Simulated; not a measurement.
# Re8Sc4, r2SCAN: a self-consistent calculation at fixed positions

Program: an electronic-structure code (development build), plane waves with its own PAW datasets. The cell matches entry 1522214 of the Crystallography Open Database, at 1.010 times its volume per atom.

## Input

Lengths are in Å, energies in eV and positions fractional. Keys for the starting density, mixing and convergence are left out.

```yaml
crystal:
  lattice:
    - [5.287653, 0.0, 0.0]
    - [-2.643826, 4.579242, 0.0]
    - [0.0, 0.0, 8.619144]
  atoms:
    - { symbol: Re, position: [0.0, 0.0, 0.0] }
    - { symbol: Re, position: [0.0, 0.0, 0.5] }
    - { symbol: Sc, position: [0.3333, 0.6667, 0.063] }
    - { symbol: Sc, position: [0.6666, 0.3333, 0.563] }
    - { symbol: Sc, position: [0.3333, 0.6667, 0.437] }
    - { symbol: Sc, position: [0.6667, 0.3334, 0.937] }
    - { symbol: Re, position: [0.833, 0.666, 0.25] }
    - { symbol: Re, position: [0.167, 0.833, 0.75] }
    - { symbol: Re, position: [0.334, 0.167, 0.25] }
    - { symbol: Re, position: [0.167, 0.334, 0.75] }
    - { symbol: Re, position: [0.833, 0.167, 0.25] }
    - { symbol: Re, position: [0.666, 0.833, 0.75] }
kpoints:
  mp_grid: { grid: [4, 4, 2], shift: [0.0, 0.0, 0.0] }
magnetization:
  spin_polarized: false
scf:
  occupations: { method: fermi_dirac, width: 0.0309 }
  lower_state_search: "off"
hamiltonian:
  pseudopotentials: { kind: paw }
  xc: r2scan
basis:
  ecutwfc: 500
```

## Result

- Free energy: -95613.0921 eV per cell, -7967.7577 eV per atom (its zero depends on the PAW datasets)
- Energy extrapolated to zero smearing: -95613.0741 eV per cell
- Valence electrons: 164
- k-points at the start of the run: 14
- Spin: not polarised

Electrons near each atom are the smooth valence density's integral over a sphere (radii in Å: Re 1.40, Sc 1.40). The spheres may overlap, only waves up to 11 Å⁻¹ are summed, and the values aren't ionic charges.

| Atom | Electrons |
|---|---|
| Re 1 | 13.88 |
| Re 2 | 13.88 |
| Sc 3 | 9.54 |
| Sc 4 | 9.54 |
| Sc 5 | 9.54 |
| Sc 6 | 9.54 |
| Re 7 | 13.88 |
| Re 8 | 13.88 |
| Re 9 | 13.88 |
| Re 10 | 13.88 |
| Re 11 | 13.88 |
| Re 12 | 13.88 |

Long-wave Fourier components of the smooth valence density, as its integral over the cell times exp(-iG·r), in electrons:

| h k l | d, Å | Re | Im |
|---|---|---|---|
| 0 1 0 | 4.579 | 17.3 | 0.00 |
| 1 0 0 | 4.579 | 17.3 | 0.00 |
| 1 -1 0 | 4.579 | 17.3 | -0.01 |
| 0 0 2 | 4.310 | -21.3 | 0.00 |
| 0 1 1 | 4.044 | -8.03 | 0.00 |
| 0 1 -1 | 4.044 | 8.03 | 0.00 |
| 1 0 1 | 4.044 | 8.03 | 0.00 |
| 1 0 -1 | 4.044 | -8.03 | 0.00 |
| 1 -1 1 | 4.044 | -8.03 | 0.00 |
| 1 -1 -1 | 4.044 | 8.03 | 0.00 |
| 0 1 2 | 3.138 | -0.37 | 0.00 |
| 0 1 -2 | 3.138 | -0.37 | 0.00 |
| 1 0 2 | 3.138 | -0.37 | 0.00 |
| 1 0 -2 | 3.138 | -0.37 | 0.00 |

This state isn't known to be the ground state.
